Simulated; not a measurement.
# CaF, PBE: a self-consistent calculation at fixed positions

Program: an electronic-structure code (development build), plane waves with its own PAW datasets. The cell is a known structure type with other elements put in, then strained and with its atoms displaced. It was generated, and needn't be a real material.

## Input

Lengths are in Å, energies in eV and positions fractional. Keys for the starting density, mixing and convergence are left out.

```yaml
crystal:
  lattice:
    - [-0.00011, 2.65159, 2.651693]
    - [2.651521, -2.8e-05, 2.651611]
    - [2.651752, 2.65174, -0.000259]
  atoms:
    - { symbol: Ca, position: [0.006762, 0.982545, 0.943793] }
    - { symbol: F, position: [0.491698, 0.547671, 0.489372] }
kpoints:
  mp_grid: { grid: [6, 6, 6], shift: [0.0, 0.0, 0.0] }
magnetization:
  spin_polarized: false
scf:
  occupations: { method: fermi_dirac }
  lower_state_search: "off"
hamiltonian:
  pseudopotentials: { kind: paw }
  xc: pbe
basis:
  ecutwfc: 420
```

## Result

- Free energy: -2627.0466 eV per cell, -1313.5233 eV per atom (its zero depends on the PAW datasets)
- Energy extrapolated to zero smearing: -2627.0190 eV per cell
- Valence electrons: 17
- k-points at the start of the run: 112
- Spin: not polarised

Electrons near each atom are the smooth valence density's integral over a sphere (radii in Å: Ca 1.40, F 0.96). The spheres may overlap, only waves up to 11 Å⁻¹ are summed, and the values aren't ionic charges.

| Atom | Electrons |
|---|---|
| Ca 1 | 8.45 |
| F 2 | 6.67 |

Long-wave Fourier components of the smooth valence density, as its integral over the cell times exp(-iG·r), in electrons:

| h k l | d, Å | Re | Im |
|---|---|---|---|
| 0 0 1 | 3.062 | -0.17 | 1.62 |
| 1 0 0 | 3.062 | 0.18 | -0.54 |
| 0 1 0 | 3.062 | 0.38 | 2.27 |
| 1 1 1 | 3.062 | -0.25 | 3.34 |
| 1 1 0 | 2.652 | 9.95 | -0.91 |
| 0 1 1 | 2.652 | 9.46 | 1.06 |
| 1 0 1 | 2.652 | 9.84 | 2.14 |
| 1 0 -1 | 1.875 | 6.68 | -1.30 |
| 0 1 -1 | 1.875 | 6.60 | -2.10 |
| 1 1 2 | 1.875 | 5.98 | 1.85 |
| 2 1 1 | 1.875 | 6.67 | 0.73 |
| 1 -1 0 | 1.875 | 6.66 | 0.78 |
| 1 2 1 | 1.875 | 6.06 | -0.06 |
| 1 1 -1 | 1.599 | -0.52 | 0.23 |

This state isn't known to be the ground state.
